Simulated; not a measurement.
# RhAl, a composed functional: a self-consistent calculation at fixed positions

Program: an electronic-structure code (development build), plane waves with its own PAW datasets. The cell is a known structure type with other elements put in, at an estimated volume. It was generated, and needn't be a real material.

## Input

Lengths are in Å, energies in eV and positions fractional. Keys for the starting density, mixing and convergence are left out.

```yaml
crystal:
  lattice:
    - [3.06296034, 0.0, 0.0]
    - [-1.53148017, 2.65260477, 0.0]
    - [0.0, 0.0, 2.98745543]
  atoms:
    - { symbol: Rh, position: [0.0, 0.0, 0.0] }
    - { symbol: Al, position: [0.66667, 0.33333, 0.5] }
kpoints:
  mp_grid: { grid: [7, 7, 6], shift: [0.0, 0.0, 0.5] }
magnetization:
  spin_polarized: false
scf:
  occupations: { method: fermi_dirac }
  lower_state_search: "off"
hamiltonian:
  pseudopotentials: { kind: paw }
  xc: { exchange: { rpbe: 0.88, slater: 0.12 }, correlation: vwn5 }
basis:
  ecutwfc: 420
```

## Result

- Free energy: -6988.2712 eV per cell, -3494.1356 eV per atom (its zero depends on the PAW datasets)
- Energy extrapolated to zero smearing: -6988.2588 eV per cell
- Valence electrons: 20
- k-points at the start of the run: 24
- Spin: not polarised

Electrons near each atom are the smooth valence density's integral over a sphere (radii in Å: Rh 1.40, Al 1.40). The spheres may overlap, only waves up to 11 Å⁻¹ are summed, and the values aren't ionic charges.

| Atom | Electrons |
|---|---|
| Rh 1 | 17.00 |
| Al 2 | 3.40 |

Long-wave Fourier components of the smooth valence density, as its integral over the cell times exp(-iG·r), in electrons:

| h k l | d, Å | Re | Im |
|---|---|---|---|
| 0 0 1 | 2.987 | 10.2 | 0.00 |
| 0 1 0 | 2.653 | 9.50 | -0.27 |
| 1 0 0 | 2.653 | 9.50 | 0.27 |
| 1 -1 0 | 2.653 | 9.50 | -0.27 |
| 0 1 1 | 1.984 | 6.52 | -0.12 |
| 0 1 -1 | 1.984 | 6.52 | -0.12 |
| 1 0 1 | 1.984 | 6.52 | 0.12 |
| 1 0 -1 | 1.984 | 6.52 | 0.12 |
| 1 -1 1 | 1.984 | 6.52 | -0.12 |
| 1 -1 -1 | 1.984 | 6.52 | -0.12 |
| 1 1 0 | 1.532 | 3.82 | 0.00 |
| 1 -2 0 | 1.532 | 3.82 | 0.00 |
| 2 -1 0 | 1.532 | 3.82 | 0.00 |
| 0 0 2 | 1.494 | 3.61 | 0.00 |

This state isn't known to be the ground state.
